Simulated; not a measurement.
# Sb2Cd2Br2S4, a composed functional: a self-consistent calculation at fixed positions

Program: an electronic-structure code (development build), plane waves with its own PAW datasets. The cell is strained, with displaced atoms. It was generated, and needn't be a real material.

## Input

Lengths are in Å, energies in eV and positions fractional. Keys for the starting density, mixing and convergence are left out.

```yaml
crystal:
  lattice:
    - [0.00382, 3.922568, -0.001378]
    - [6.489829, -1.954998, 0.004854]
    - [0.181589, 0.003568, -9.682559]
  atoms:
    - { symbol: Sb, position: [0.259515, 0.556102, 0.308865] }
    - { symbol: Sb, position: [0.745861, 0.416895, 0.683885] }
    - { symbol: Cd, position: [0.992598, 0.012913, 0.997879] }
    - { symbol: Cd, position: [0.054178, 0.016593, 0.496513] }
    - { symbol: Br, position: [0.362372, 0.724508, 0.93306] }
    - { symbol: Br, position: [0.628561, 0.249279, 0.111594] }
    - { symbol: S, position: [0.350529, 0.720996, 0.546359] }
    - { symbol: S, position: [0.637143, 0.296956, 0.437496] }
    - { symbol: S, position: [0.871255, 0.82553, 0.269755] }
    - { symbol: S, position: [0.104338, 0.138121, 0.728113] }
kpoints:
  mp_grid: { grid: [5, 3, 2], shift: [0.0, 0.0, 0.5] }
magnetization:
  spin_polarized: false
scf:
  occupations: { method: fermi_dirac }
  lower_state_search: "off"
hamiltonian:
  pseudopotentials: { kind: paw }
  xc: { exchange: r2scan, correlation: pbesol }
basis:
  ecutwfc: 500
```

## Result

- Free energy: -38809.3314 eV per cell, -3880.9331 eV per atom (its zero depends on the PAW datasets)
- Energy extrapolated to zero smearing: -38809.3314 eV per cell
- Valence electrons: 108
- k-points at the start of the run: 15
- Spin: not polarised

Electrons near each atom are the smooth valence density's integral over a sphere (radii in Å: Sb 1.40, Cd 1.40, Br 1.40, S 1.32). The spheres may overlap, only waves up to 11 Å⁻¹ are summed, and the values aren't ionic charges.

| Atom | Electrons |
|---|---|
| Sb 1 | 12.85 |
| Sb 2 | 12.80 |
| Cd 3 | 18.53 |
| Cd 4 | 18.76 |
| Br 5 | 6.12 |
| Br 6 | 6.14 |
| S 7 | 5.33 |
| S 8 | 5.40 |
| S 9 | 5.35 |
| S 10 | 5.38 |

Long-wave Fourier components of the smooth valence density, as the integral over the cell of the density times exp(-iG·r), in electrons:

| h k l | d, Å | Re | Im |
|---|---|---|---|
| 0 0 1 | 9.683 | -11.8 | -2.49 |
| 0 1 0 | 6.491 | 14.8 | -4.48 |
| 0 1 1 | 5.437 | 17.5 | 3.39 |
| 0 1 -1 | 5.347 | 0.58 | 0.15 |
| 0 0 2 | 4.841 | 19.6 | -0.22 |
| 0 1 2 | 3.915 | 28.0 | 0.12 |
| 0 1 -2 | 3.848 | 48.5 | 0.06 |
| 1 0 0 | 3.757 | 24.1 | -4.27 |
| 1 -1 0 | 3.753 | 19.1 | -1.20 |
| 1 0 1 | 3.510 | -9.10 | 6.32 |
| 1 -1 -1 | 3.505 | -8.54 | 7.24 |
| 1 0 -1 | 3.495 | 9.43 | 3.46 |
| 1 -1 1 | 3.494 | 12.3 | 5.41 |
| 0 2 0 | 3.245 | 25.5 | -4.19 |

This state isn't known to be the ground state.
